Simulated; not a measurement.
# DyRu3B2, PBE +U: a self-consistent calculation at fixed positions

Program: an electronic-structure code (development build), plane waves with its own PAW datasets. The cell matches entry 1510662 of the Crystallography Open Database, at 1.002 times its volume per atom.

## Input

Lengths are in Å, energies in eV and positions fractional. Keys for the starting density, mixing and convergence are left out.

```yaml
crystal:
  lattice:
    - [5.48892751, 0.0, 0.0]
    - [-2.74446376, 4.75355132, 0.0]
    - [0.0, 0.0, 3.01315601]
  atoms:
    - { symbol: Dy, position: [0.0, 0.0, 0.0] }
    - { symbol: Ru, position: [0.5, 0.0, 0.5] }
    - { symbol: Ru, position: [0.5, 0.5, 0.5] }
    - { symbol: Ru, position: [0.0, 0.5, 0.5] }
    - { symbol: B, position: [0.3333, 0.6667, 0.0] }
    - { symbol: B, position: [0.6666, 0.3333, 0.0] }
kpoints:
  mp_grid: { grid: [4, 4, 6], shift: [0.0, 0.0, 0.0] }
magnetization:
  spin_polarized: true
scf:
  occupations: { method: fermi_dirac }
hamiltonian:
  pseudopotentials: { kind: paw }
  xc: pbe
  hubbard:
    projectors: all-electron-ortho-atomic
    sites: [{ species: Ru, l: d, u_eff: 3.59 }]
basis:
  ecutwfc: 420
```

## Result

- Free energy: -28545.6019 eV per cell, -4757.6003 eV per atom (its zero depends on the PAW datasets)
- Energy extrapolated to zero smearing: -28545.4886 eV per cell
- Valence electrons: 74
- k-points at the start of the run: 52 (the crystal's symmetry wasn't imposed)
- Spin: collinear
- Total spin moment of the cell: about 5.1 μB

Electrons near each atom are the smooth valence density's integral over a sphere (radii in Å: Dy 1.40, Ru 1.40, B 1.15). The spheres may overlap, only waves up to 11 Å⁻¹ are summed, and the values aren't ionic charges. The spin moments are the program's own, from other spheres that don't overlap.

| Atom | Electrons | Spin moment, μB |
|---|---|---|
| Dy 1 | 17.84 | 4.77 |
| Ru 2 | 15.60 | 0.10 |
| Ru 3 | 15.60 | 0.11 |
| Ru 4 | 15.60 | 0.11 |
| B 5 | 3.13 | -0.01 |
| B 6 | 3.13 | -0.01 |

Long-wave Fourier components of the smooth valence density, as its integral over the cell times exp(-iG·r), in electrons:

| h k l | d, Å | Re | Im |
|---|---|---|---|
| 0 1 0 | 4.754 | 0.95 | 0.00 |
| 1 -1 0 | 4.754 | 0.95 | 0.00 |
| 1 0 0 | 4.754 | 0.95 | 0.00 |
| 0 0 1 | 3.013 | -13.8 | 0.00 |
| 1 -2 0 | 2.744 | 4.95 | 0.00 |
| 1 1 0 | 2.744 | 4.95 | 0.00 |
| 2 -1 0 | 2.744 | 4.95 | 0.00 |
| 0 1 1 | 2.545 | 18.1 | 0.00 |
| 0 1 -1 | 2.545 | 18.1 | 0.00 |
| 1 -1 1 | 2.545 | 18.1 | 0.00 |
| 1 -1 -1 | 2.545 | 18.1 | 0.00 |
| 1 0 1 | 2.545 | 18.1 | 0.00 |
| 1 0 -1 | 2.545 | 18.1 | 0.00 |
| 0 2 0 | 2.377 | 31.8 | 0.00 |

This state isn't known to be the ground state. An open f shell has many self-consistent states, and a run often ends in a higher one.
